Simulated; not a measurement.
# Ce2As2Se2, PBE: a self-consistent calculation at fixed positions

Program: an electronic-structure code (development build), plane waves with its own PAW datasets. The cell is a known structure type with other elements put in, then strained and with its atoms displaced. It was generated, and needn't be a real material.

## Input

Lengths are in Å, energies in eV and positions fractional. Keys for the starting density, mixing and convergence are left out.

```yaml
crystal:
  lattice:
    - [3.922086, 0.017106, 0.01551]
    - [0.017106, 3.96561, 0.155678]
    - [0.03555, 0.356815, 9.163962]
  atoms:
    - { symbol: Ce, position: [0.009107, 0.466541, 0.272149] }
    - { symbol: Ce, position: [0.458698, 0.002211, 0.741251] }
    - { symbol: As, position: [0.986509, 0.962547, 0.985653] }
    - { symbol: As, position: [0.475418, 0.482611, 0.99788] }
    - { symbol: Se, position: [0.98603, 0.508396, 0.614292] }
    - { symbol: Se, position: [0.502682, 0.003888, 0.381011] }
kpoints:
  mp_grid: { grid: [5, 5, 2], shift: [0.5, 0.5, 0.5] }
magnetization:
  spin_polarized: false
scf:
  occupations: { method: fermi_dirac }
  lower_state_search: "off"
hamiltonian:
  pseudopotentials: { kind: paw }
  xc: pbe
basis:
  ecutwfc: 420
```

## Result

- Free energy: -33809.8965 eV per cell, -5634.9828 eV per atom (its zero depends on the PAW datasets)
- Energy extrapolated to zero smearing: -33809.6921 eV per cell
- Valence electrons: 86
- k-points at the start of the run: 25
- Spin: not polarised

Electrons near each atom are the smooth valence density's integral over a sphere (radii in Å: Ce 1.40, As 1.40, Se 1.40). The spheres may overlap, only waves up to 11 Å⁻¹ are summed, and the values aren't ionic charges.

| Atom | Electrons |
|---|---|
| Ce 1 | 9.33 |
| Ce 2 | 9.34 |
| As 3 | 14.05 |
| As 4 | 14.02 |
| Se 5 | 15.08 |
| Se 6 | 15.13 |

Long-wave Fourier components of the smooth valence density, as its integral over the cell times exp(-iG·r), in electrons:

| h k l | d, Å | Re | Im |
|---|---|---|---|
| 0 0 1 | 9.143 | 3.71 | 1.24 |
| 0 0 2 | 4.571 | 12.4 | 3.91 |
| 0 1 0 | 3.956 | -0.07 | 0.30 |
| 1 0 0 | 3.922 | 0.24 | -1.57 |
| 0 1 1 | 3.739 | -1.60 | -2.12 |
| 1 0 1 | 3.614 | -0.12 | 3.86 |
| 1 0 -1 | 3.595 | -1.26 | -7.10 |
| 0 1 -1 | 3.532 | 2.42 | 5.17 |
| 0 1 2 | 3.114 | -0.55 | 24.4 |
| 0 0 3 | 3.048 | 35.3 | 3.34 |
| 1 0 2 | 2.987 | 1.16 | -17.6 |
| 1 0 -2 | 2.966 | -0.04 | 19.2 |
| 0 1 -2 | 2.882 | -1.90 | -18.8 |
| 1 1 0 | 2.797 | -10.2 | 4.03 |

This state isn't known to be the ground state.
